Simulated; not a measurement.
# La, PBE: a self-consistent calculation at fixed positions

Program: an electronic-structure code (development build), plane waves with its own PAW datasets. The cell is a known structure type with other elements put in, at an estimated volume. It was generated, and needn't be a real material.

## Input

Lengths are in Å, energies in eV and positions fractional. Keys for the starting density, mixing and convergence are left out.

```yaml
crystal:
  lattice:
    - [-2.30628, 2.30628, 2.30628]
    - [2.30628, -2.30628, 2.30628]
    - [2.30628, 2.30628, -2.30628]
  atoms:
    - { symbol: La, position: [0.0, 0.0, 0.0] }
kpoints:
  mp_grid: { grid: [6, 6, 6], shift: [0.5, 0.5, 0.5] }
magnetization:
  spin_polarized: false
scf:
  occupations: { method: fermi_dirac, width: 0.0396 }
  lower_state_search: "off"
hamiltonian:
  pseudopotentials: { kind: paw }
  xc: pbe
basis:
  ecutwfc: 420
```

## Result

- Free energy: -6249.7742 eV per cell, -6249.7742 eV per atom (its zero depends on the PAW datasets)
- Energy extrapolated to zero smearing: -6249.7637 eV per cell
- Valence electrons: 11
- k-points at the start of the run: 14
- Spin: not polarised

Electrons near each atom are the smooth valence density's integral over a sphere (radii in Å: La 1.40). The spheres may overlap, only waves up to 11 Å⁻¹ are summed, and the values aren't ionic charges.

| Atom | Electrons |
|---|---|
| La 1 | 8.12 |

Long-wave Fourier components of the smooth valence density, as its integral over the cell times exp(-iG·r), in electrons:

| h k l | d, Å | Re | Im |
|---|---|---|---|
| 0 0 1 | 3.262 | 4.47 | 0.00 |
| 0 1 0 | 3.262 | 4.47 | 0.00 |
| 0 1 -1 | 3.262 | 4.47 | 0.00 |
| 1 0 0 | 3.262 | 4.47 | 0.00 |
| 1 0 -1 | 3.262 | 4.47 | 0.00 |
| 1 -1 0 | 3.262 | 4.47 | 0.00 |
| 1 1 -1 | 2.306 | 2.38 | 0.00 |
| 1 -1 1 | 2.306 | 2.38 | 0.00 |
| 1 -1 -1 | 2.306 | 2.38 | 0.00 |
| 0 2 -1 | 1.883 | 1.11 | 0.00 |
| 1 1 0 | 1.883 | 1.11 | 0.00 |
| 1 1 -2 | 1.883 | 1.11 | 0.00 |
| 2 0 -1 | 1.883 | 1.11 | 0.00 |
| 0 1 1 | 1.883 | 1.11 | 0.00 |

This state isn't known to be the ground state.
